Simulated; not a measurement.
# Tl2FeCl6Na, r2SCAN: a self-consistent calculation at fixed positions

Program: an electronic-structure code (development build), plane waves with its own PAW datasets. The cell is a known structure type with other elements put in, then strained and with its atoms displaced. It was generated, and needn't be a real material.

## Input

Lengths are in Å, energies in eV and positions fractional. Keys for the starting density, mixing and convergence are left out.

```yaml
crystal:
  lattice:
    - [0.022393, 4.625033, 4.710434]
    - [4.762775, -0.014211, 4.747039]
    - [4.851877, 4.75074, -0.103314]
  atoms:
    - { symbol: Tl, position: [0.751438, 0.714821, 0.767881] }
    - { symbol: Tl, position: [0.256059, 0.247536, 0.268827] }
    - { symbol: Fe, position: [0.980423, 0.014992, 0.979175] }
    - { symbol: Cl, position: [0.768782, 0.742323, 0.262116] }
    - { symbol: Cl, position: [0.251955, 0.250611, 0.749705] }
    - { symbol: Cl, position: [0.214273, 0.75479, 0.789031] }
    - { symbol: Cl, position: [0.756743, 0.251273, 0.247754] }
    - { symbol: Cl, position: [0.774874, 0.237574, 0.743974] }
    - { symbol: Cl, position: [0.218072, 0.786198, 0.21825] }
    - { symbol: Na, position: [0.499857, 0.519433, 0.502927] }
kpoints:
  mp_grid: { grid: [4, 4, 3], shift: [0.0, 0.5, 0.0] }
magnetization:
  spin_polarized: false
scf:
  occupations: { method: fermi_dirac }
  lower_state_search: "off"
hamiltonian:
  pseudopotentials: { kind: paw }
  xc: r2scan
basis:
  ecutwfc: 500
```

## Result

- Free energy: -35403.4110 eV per cell, -3540.3411 eV per atom (its zero depends on the PAW datasets)
- Energy extrapolated to zero smearing: -35403.2934 eV per cell
- Valence electrons: 93
- k-points at the start of the run: 24
- Spin: not polarised

Electrons near each atom are the smooth valence density's integral over a sphere (radii in Å: Tl 1.40, Fe 1.40, Cl 1.28, Na 1.40). The spheres may overlap, only waves up to 11 Å⁻¹ are summed, and the values aren't ionic charges.

| Atom | Electrons |
|---|---|
| Tl 1 | 11.12 |
| Tl 2 | 11.11 |
| Fe 3 | 16.05 |
| Cl 4 | 6.28 |
| Cl 5 | 6.25 |
| Cl 6 | 6.32 |
| Cl 7 | 6.25 |
| Cl 8 | 6.38 |
| Cl 9 | 6.29 |
| Na 10 | 8.66 |

Long-wave Fourier components of the smooth valence density, as its integral over the cell times exp(-iG·r), in electrons:

| h k l | d, Å | Re | Im |
|---|---|---|---|
| 0 0 1 | 5.615 | 8.00 | 1.88 |
| 0 1 0 | 5.477 | 5.64 | -0.75 |
| 1 1 1 | 5.455 | 10.6 | 3.20 |
| 1 0 0 | 5.419 | 9.88 | 1.85 |
| 0 1 1 | 4.795 | 12.7 | 1.12 |
| 1 1 0 | 4.779 | 12.5 | -1.71 |
| 1 0 1 | 4.692 | 12.6 | 3.18 |
| 1 0 -1 | 3.408 | 26.6 | -0.76 |
| 0 1 -1 | 3.398 | 25.8 | 1.98 |
| 1 1 2 | 3.393 | 25.8 | -0.83 |
| 1 2 1 | 3.362 | 25.5 | 1.39 |
| 1 -1 0 | 3.316 | 26.0 | -1.03 |
| 2 1 1 | 3.300 | 25.7 | 2.56 |
| 0 1 2 | 2.922 | 3.94 | 3.26 |

This state isn't known to be the ground state.
